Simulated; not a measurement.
# ZrB12, r2SCAN: a self-consistent calculation at fixed positions

Program: an electronic-structure code (development build), plane waves with its own PAW datasets. The cell is a slab in vacuum. It was generated, and needn't be a real material.

## Input

Lengths are in Å, energies in eV and positions fractional. Keys for the starting density, mixing and convergence are left out.

```yaml
crystal:
  lattice:
    - [5.284945, 0.0, 0.0]
    - [2.629743, -4.579407, 0.0]
    - [0.0, 0.0, 20.22928681]
  atoms:
    - { symbol: Zr, position: [0.10815, 0.119429, 0.46094295] }
    - { symbol: B, position: [0.774489, 0.131157, 0.57794795] }
    - { symbol: B, position: [0.647435, 0.012613, 0.50160529] }
    - { symbol: B, position: [0.019803, 0.652288, 0.50158818] }
    - { symbol: B, position: [0.118199, 0.798786, 0.57102022] }
    - { symbol: B, position: [0.781895, 0.440472, 0.57981712] }
    - { symbol: B, position: [0.432623, 0.7644, 0.56819489] }
    - { symbol: B, position: [0.18139, 0.632005, 0.42018288] }
    - { symbol: B, position: [0.556925, 0.227806, 0.42549718] }
    - { symbol: B, position: [0.111486, 0.414086, 0.57103733] }
    - { symbol: B, position: [0.568891, 0.537844, 0.43515658] }
    - { symbol: B, position: [0.648478, 0.697306, 0.50787901] }
    - { symbol: B, position: [0.424621, 0.117446, 0.57954509] }
kpoints:
  mp_grid: { grid: [4, 4, 1], shift: [0.0, 0.5, 0.0] }
magnetization:
  spin_polarized: false
scf:
  occupations: { method: fermi_dirac, width: 0.0361 }
  lower_state_search: "off"
hamiltonian:
  pseudopotentials: { kind: paw }
  xc: r2scan
efield:
  axis: 3
  dipole_correction: true
  amplitude: -0.016
basis:
  ecutwfc: 500
```

## Result

- Free energy: -6064.7488 eV per cell, -466.5191 eV per atom (its zero depends on the PAW datasets)
- Energy extrapolated to zero smearing: -6064.7418 eV per cell
- Valence electrons: 48
- k-points at the start of the run: 8
- Spin: not polarised

Electrons near each atom are the smooth valence density's integral over a sphere (radii in Å: Zr 1.40, B 1.15). The spheres may overlap, only waves up to 11 Å⁻¹ are summed, and the values aren't ionic charges.

| Atom | Electrons |
|---|---|
| Zr 1 | 9.78 |
| B 2 | 3.05 |
| B 3 | 3.16 |
| B 4 | 3.13 |
| B 5 | 3.14 |
| B 6 | 3.20 |
| B 7 | 3.45 |
| B 8 | 2.62 |
| B 9 | 2.77 |
| B 10 | 3.24 |
| B 11 | 2.87 |
| B 12 | 3.48 |
| B 13 | 3.02 |

Long-wave Fourier components of the smooth valence density, as its integral over the cell times exp(-iG·r), in electrons:

| h k l | d, Å | Re | Im |
|---|---|---|---|
| 0 0 1 | 20.229 | -43.9 | 1.45 |
| 0 0 2 | 10.115 | 33.0 | -2.10 |
| 0 0 3 | 6.743 | -19.0 | 1.48 |
| 0 0 4 | 5.057 | 5.99 | 0.28 |
| 1 0 0 | 4.583 | 3.21 | -2.95 |
| 0 1 0 | 4.579 | 3.16 | -2.84 |
| 1 1 0 | 4.572 | 1.36 | -4.64 |
| 1 0 1 | 4.470 | -4.72 | 2.38 |
| 1 0 -1 | 4.470 | -1.72 | 3.01 |
| 0 1 1 | 4.466 | -4.15 | 2.40 |
| 0 1 -1 | 4.466 | -2.29 | 2.57 |
| 1 1 1 | 4.460 | -1.10 | 3.21 |
| 1 1 -1 | 4.460 | -0.87 | 5.99 |
| 1 0 2 | 4.175 | 5.85 | -1.26 |

This state isn't known to be the ground state.
